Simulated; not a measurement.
# F6KRb2Bi, a composed functional: a self-consistent calculation at fixed positions

Program: an electronic-structure code (development build), plane waves with its own PAW datasets. The cell is strained, with displaced atoms. It was generated, and needn't be a real material.

## Input

Lengths are in Å, energies in eV and positions fractional. Keys for the starting density, mixing and convergence are left out.

```yaml
crystal:
  lattice:
    - [-8.0e-06, 4.679372, 4.679368]
    - [4.679356, 2.0e-06, 4.679358]
    - [4.679359, 4.679366, -2.0e-06]
  atoms:
    - { symbol: F, position: [0.752576, 0.242052, 0.228106] }
    - { symbol: F, position: [0.213368, 0.756939, 0.249654] }
    - { symbol: F, position: [0.219146, 0.75391, 0.811727] }
    - { symbol: F, position: [0.786886, 0.227957, 0.771707] }
    - { symbol: F, position: [0.257836, 0.237963, 0.774955] }
    - { symbol: F, position: [0.710926, 0.782819, 0.260747] }
    - { symbol: K, position: [0.486638, 0.517864, 0.523554] }
    - { symbol: Rb, position: [0.275529, 0.250947, 0.255611] }
    - { symbol: Rb, position: [0.777019, 0.74634, 0.74921] }
    - { symbol: Bi, position: [0.988254, 0.007904, 0.009965] }
kpoints:
  mp_grid: { grid: [2, 2, 2], shift: [0, 0, 0] }
magnetization:
  spin_polarized: false
scf:
  occupations: { method: fermi_dirac, width: 0.0183 }
hamiltonian:
  pseudopotentials: { kind: paw }
  xc:
    exchange: pbe
    correlation: pbe
    exx: { coeff: 0.185, omega: 0.336 }
basis:
  ecutwfc: 420
```

## Result

The hybrid ran on the mesh above. Its free energy and density were then corrected to a 4×4×4 mesh, by adding the change that a PBE run showed between the two meshes.

- Free energy: -25333.7088 eV per cell, -2533.3709 eV per atom (its zero depends on the PAW datasets)
- Valence electrons: 84
- k-points at the start of the run: 8
- Spin: not polarised

Electrons near each atom are the smooth valence density's integral over a sphere (radii in Å: F 0.96, K 1.40, Rb 1.40, Bi 1.40). The spheres may overlap, only waves up to 11 Å⁻¹ are summed, and the values aren't ionic charges.

| Atom | Electrons |
|---|---|
| F 1 | 6.75 |
| F 2 | 6.74 |
| F 3 | 6.75 |
| F 4 | 6.77 |
| F 5 | 6.71 |
| F 6 | 6.72 |
| K 7 | 7.97 |
| Rb 8 | 7.43 |
| Rb 9 | 7.43 |
| Bi 10 | 12.85 |

Long-wave Fourier components of the smooth valence density, as its integral over the cell times exp(-iG·r), in electrons:

| h k l | d, Å | Re | Im |
|---|---|---|---|
| 1 0 0 | 5.403 | 6.92 | 0.12 |
| 0 0 1 | 5.403 | 9.14 | -0.28 |
| 1 1 1 | 5.403 | 9.57 | 0.64 |
| 0 1 0 | 5.403 | 7.80 | 0.20 |
| 1 0 1 | 4.679 | 18.7 | 2.10 |
| 1 1 0 | 4.679 | 18.2 | 3.52 |
| 0 1 1 | 4.679 | 18.5 | -4.05 |
| 2 1 1 | 3.309 | 12.5 | -2.56 |
| 1 0 -1 | 3.309 | 12.6 | -2.96 |
| 1 -1 0 | 3.309 | 11.7 | 1.99 |
| 1 1 2 | 3.309 | 12.9 | -4.08 |
| 0 1 -1 | 3.309 | 11.8 | 0.25 |
| 1 2 1 | 3.309 | 11.8 | -1.73 |
| 2 0 1 | 2.822 | -6.94 | 0.55 |

This state isn't known to be the ground state.
